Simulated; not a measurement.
# LaIr3B2, r2SCAN: a self-consistent calculation at fixed positions

Program: an electronic-structure code (development build), plane waves with its own PAW datasets. The cell is strained, with displaced atoms. It was generated, and needn't be a real material.

## Input

Lengths are in Å, energies in eV and positions fractional. Keys for the starting density, mixing and convergence are left out.

```yaml
crystal:
  lattice:
    - [5.620214, -0.001392, -0.007567]
    - [-2.811312, 4.855588, 0.031897]
    - [-0.004254, 0.018249, 3.171991]
  atoms:
    - { symbol: La, position: [0.993656, 0.003484, 0.977362] }
    - { symbol: Ir, position: [0.514289, 0.003181, 0.514135] }
    - { symbol: Ir, position: [0.511128, 0.505972, 0.480388] }
    - { symbol: Ir, position: [0.997208, 0.509092, 0.492458] }
    - { symbol: B, position: [0.33861, 0.672379, 0.983858] }
    - { symbol: B, position: [0.657628, 0.32875, 0.996831] }
kpoints:
  mp_grid: { grid: [4, 4, 6], shift: [0.0, 0.0, 0.5] }
magnetization:
  spin_polarized: false
scf:
  occupations: { method: methfessel_paxton, width: 0.0273 }
  lower_state_search: "off"
hamiltonian:
  pseudopotentials: { kind: paw }
  xc: r2scan
basis:
  ecutwfc: 500
```

## Result

- Free energy: -42428.0215 eV per cell, -7071.3369 eV per atom (its zero depends on the PAW datasets)
- Energy extrapolated to zero smearing: -42428.0215 eV per cell
- Valence electrons: 68
- k-points at the start of the run: 48
- Spin: not polarised

Electrons near each atom are the smooth valence density's integral over a sphere (radii in Å: La 1.40, Ir 1.40, B 1.15). The spheres may overlap, only waves up to 11 Å⁻¹ are summed, and the values aren't ionic charges.

| Atom | Electrons |
|---|---|
| La 1 | 8.30 |
| Ir 2 | 16.25 |
| Ir 3 | 16.23 |
| Ir 4 | 16.18 |
| B 5 | 2.95 |
| B 6 | 3.02 |

Long-wave Fourier components of the smooth valence density, as its integral over the cell times exp(-iG·r), in electrons:

| h k l | d, Å | Re | Im |
|---|---|---|---|
| 1 -1 0 | 4.865 | -8.63 | -0.10 |
| 1 0 0 | 4.863 | -8.82 | 2.71 |
| 0 1 0 | 4.855 | -8.58 | 0.88 |
| 0 0 1 | 3.172 | -24.1 | -0.04 |
| 2 -1 0 | 2.810 | -3.70 | -0.94 |
| 1 -2 0 | 2.805 | -3.73 | 1.98 |
| 1 1 0 | 2.804 | -3.64 | 0.52 |
| 0 1 1 | 2.670 | 10.8 | 1.97 |
| 1 -1 -1 | 2.667 | 11.0 | 1.59 |
| 1 0 1 | 2.661 | 10.6 | -1.18 |
| 1 0 -1 | 2.652 | 10.4 | -1.68 |
| 1 -1 1 | 2.647 | 10.5 | -0.60 |
| 0 1 -1 | 2.641 | 10.7 | -3.38 |
| 2 -2 0 | 2.433 | 24.7 | -0.16 |

This state isn't known to be the ground state.
